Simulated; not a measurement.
# Cu4Cl4S2, PBEsol +U: a self-consistent calculation at fixed positions

Program: an electronic-structure code (development build), plane waves with its own PAW datasets. The cell is a known structure type with other elements put in, at an estimated volume. It was generated, and needn't be a real material.

## Input

Lengths are in Å, energies in eV and positions fractional. Keys for the starting density, mixing and convergence are left out.

```yaml
crystal:
  lattice:
    - [-3.923078, 5.040685, 0.0]
    - [3.923078, 0.0, 5.094838]
    - [3.923078, 5.040685, 0.0]
  atoms:
    - { symbol: Cu, position: [0.5, 0.0, 0.5], spin: 1.0 }
    - { symbol: Cu, position: [0.5, 0.0, 0.0], spin: 1.0 }
    - { symbol: Cu, position: [0.0, 0.5, 0.5], spin: 1.0 }
    - { symbol: Cu, position: [0.5, 0.5, 0.5], spin: 1.0 }
    - { symbol: Cl, position: [0.32431, 0.64862, 0.92569] }
    - { symbol: Cl, position: [0.92569, 0.85138, 0.32431] }
    - { symbol: Cl, position: [0.67569, 0.35138, 0.07431] }
    - { symbol: Cl, position: [0.07431, 0.14862, 0.67569] }
    - { symbol: S, position: [0.625, 0.25, 0.625] }
    - { symbol: S, position: [0.375, 0.75, 0.375] }
kpoints:
  mp_grid: { grid: [4, 4, 4], shift: [0.5, 0.0, 0.5] }
magnetization:
  spin_polarized: true
scf:
  occupations: { method: fermi_dirac, width: 0.0128 }
hamiltonian:
  pseudopotentials: { kind: paw }
  xc: pbesol
  hubbard:
    projectors: all-electron-ortho-atomic
    sites: [{ species: Cu, l: d, u: 5.4, j: 0.48 }]
    double_counting: amf
basis:
  ecutwfc: 420
```

## Result

- Free energy: -32370.1577 eV per cell, -3237.0158 eV per atom (its zero depends on the PAW datasets)
- Energy extrapolated to zero smearing: -32370.1577 eV per cell
- Valence electrons: 116
- k-points at the start of the run: 32 (the crystal's symmetry wasn't imposed)
- Spin: collinear
- Total spin moment of the cell: about 0.0 μB

Electrons near each atom are the smooth valence density's integral over a sphere (radii in Å: Cu 1.40, Cl 1.28, S 1.32). The spheres may overlap, only waves up to 11 Å⁻¹ are summed, and the values aren't ionic charges. The spin moments are the program's own, from other spheres that don't overlap.

| Atom | Electrons | Spin moment, μB |
|---|---|---|
| Cu 1 | 19.06 | -0.48 |
| Cu 2 | 19.06 | -0.48 |
| Cu 3 | 19.06 | 0.48 |
| Cu 4 | 19.06 | 0.48 |
| Cl 5 | 6.17 | -0.20 |
| Cl 6 | 6.17 | 0.20 |
| Cl 7 | 6.17 | -0.20 |
| Cl 8 | 6.17 | 0.20 |
| S 9 | 6.19 | 0.00 |
| S 10 | 6.19 | 0.00 |

Long-wave Fourier components of the smooth valence density, as its integral over the cell times exp(-iG·r), in electrons:

| h k l | d, Å | Re | Im |
|---|---|---|---|
| 0 0 1 | 5.292 | -35.7 | 0.00 |
| 1 0 0 | 5.292 | -35.7 | 0.00 |
| 1 -1 0 | 5.292 | -35.7 | 0.00 |
| 0 1 1 | 5.292 | 35.7 | 0.00 |
| 1 -1 1 | 3.583 | -7.08 | 0.00 |
| 1 1 1 | 3.583 | 7.08 | 0.00 |
| 1 0 -1 | 3.108 | -6.12 | 0.00 |
| 1 -2 -1 | 3.108 | 6.12 | 0.00 |
| 0 1 2 | 3.096 | -20.1 | 0.00 |
| 2 -1 0 | 3.096 | 20.1 | 0.00 |
| 0 1 -1 | 2.978 | 17.2 | 0.00 |
| 1 1 0 | 2.978 | -17.2 | 0.00 |
| 1 -2 0 | 2.978 | -17.2 | 0.00 |
| 0 2 1 | 2.978 | -17.2 | 0.00 |

This state isn't known to be the ground state.
